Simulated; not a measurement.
# MoCl6, PBE with spin-orbit coupling: a self-consistent calculation at fixed positions

Program: an electronic-structure code (development build), plane waves with its own PAW datasets. The cell is a known structure type with other elements put in, at an estimated volume. It was generated, and needn't be a real material.

## Input

Lengths are in Å, energies in eV and positions fractional. Keys for the starting density, mixing and convergence are left out.

```yaml
crystal:
  lattice:
    - [3.047427, 5.278296, 0.0]
    - [-3.047427, 5.278296, 0.0]
    - [-3.047427, 1.759429, 5.566259]
  atoms:
    - { symbol: Mo, position: [0.0, 0.0, 0.0], spin: 2, spin_axis: [-0.46276, 0.26718, 0.84526] }
    - { symbol: Cl, position: [0.375, 0.84, 0.24] }
    - { symbol: Cl, position: [0.785, 0.135, 0.24] }
    - { symbol: Cl, position: [0.08, 0.545, 0.24] }
    - { symbol: Cl, position: [0.625, 0.16, 0.76] }
    - { symbol: Cl, position: [0.215, 0.865, 0.76] }
    - { symbol: Cl, position: [0.92, 0.455, 0.76] }
kpoints:
  mp_grid: { grid: [4, 4, 3], shift: [0.0, 0.5, 0.5] }
magnetization:
  noncollinear: true
  spin_orbit: true
scf:
  occupations: { method: fermi_dirac, width: 0.0351 }
hamiltonian:
  pseudopotentials: { kind: paw_fr }
  xc: pbe
basis:
  ecutwfc: 420
```

## Result

- Free energy: -11439.1684 eV per cell, -1634.1669 eV per atom (its zero depends on the PAW datasets)
- Energy extrapolated to zero smearing: -11439.1684 eV per cell
- Valence electrons: 56
- k-points at the start of the run: 24
- Spin: spinor wavefunctions, with every site's spin moment under 0.01 μB

Electrons near each atom are the smooth valence density's integral over a sphere (radii in Å: Mo 1.40, Cl 1.28). The spheres may overlap, only waves up to 11 Å⁻¹ are summed, and the values aren't ionic charges.

| Atom | Electrons |
|---|---|
| Mo 1 | 13.08 |
| Cl 2 | 6.24 |
| Cl 3 | 6.24 |
| Cl 4 | 6.24 |
| Cl 5 | 6.24 |
| Cl 6 | 6.24 |
| Cl 7 | 6.24 |

Long-wave Fourier components of the smooth valence density, as its integral over the cell times exp(-iG·r), in electrons:

| h k l | d, Å | Re | Im |
|---|---|---|---|
| 0 0 1 | 5.566 | 13.5 | 0.00 |
| 0 1 1 | 5.033 | 15.0 | 0.00 |
| 1 0 0 | 5.033 | 15.0 | 0.00 |
| 1 1 0 | 5.033 | 15.0 | 0.00 |
| 0 1 0 | 4.462 | 12.6 | 0.00 |
| 1 0 -1 | 4.462 | 12.6 | 0.00 |
| 1 1 1 | 4.462 | 12.6 | 0.00 |
| 1 1 -1 | 3.274 | 6.62 | 0.00 |
| 0 1 2 | 3.274 | 6.62 | 0.00 |
| 1 0 1 | 3.274 | 6.62 | 0.00 |
| 1 -1 -1 | 3.047 | -2.27 | 0.00 |
| 1 2 1 | 3.047 | -2.27 | 0.00 |
| 2 1 0 | 3.047 | -2.27 | 0.00 |
| 0 1 -1 | 2.822 | 4.68 | 0.00 |

This state isn't known to be the ground state.
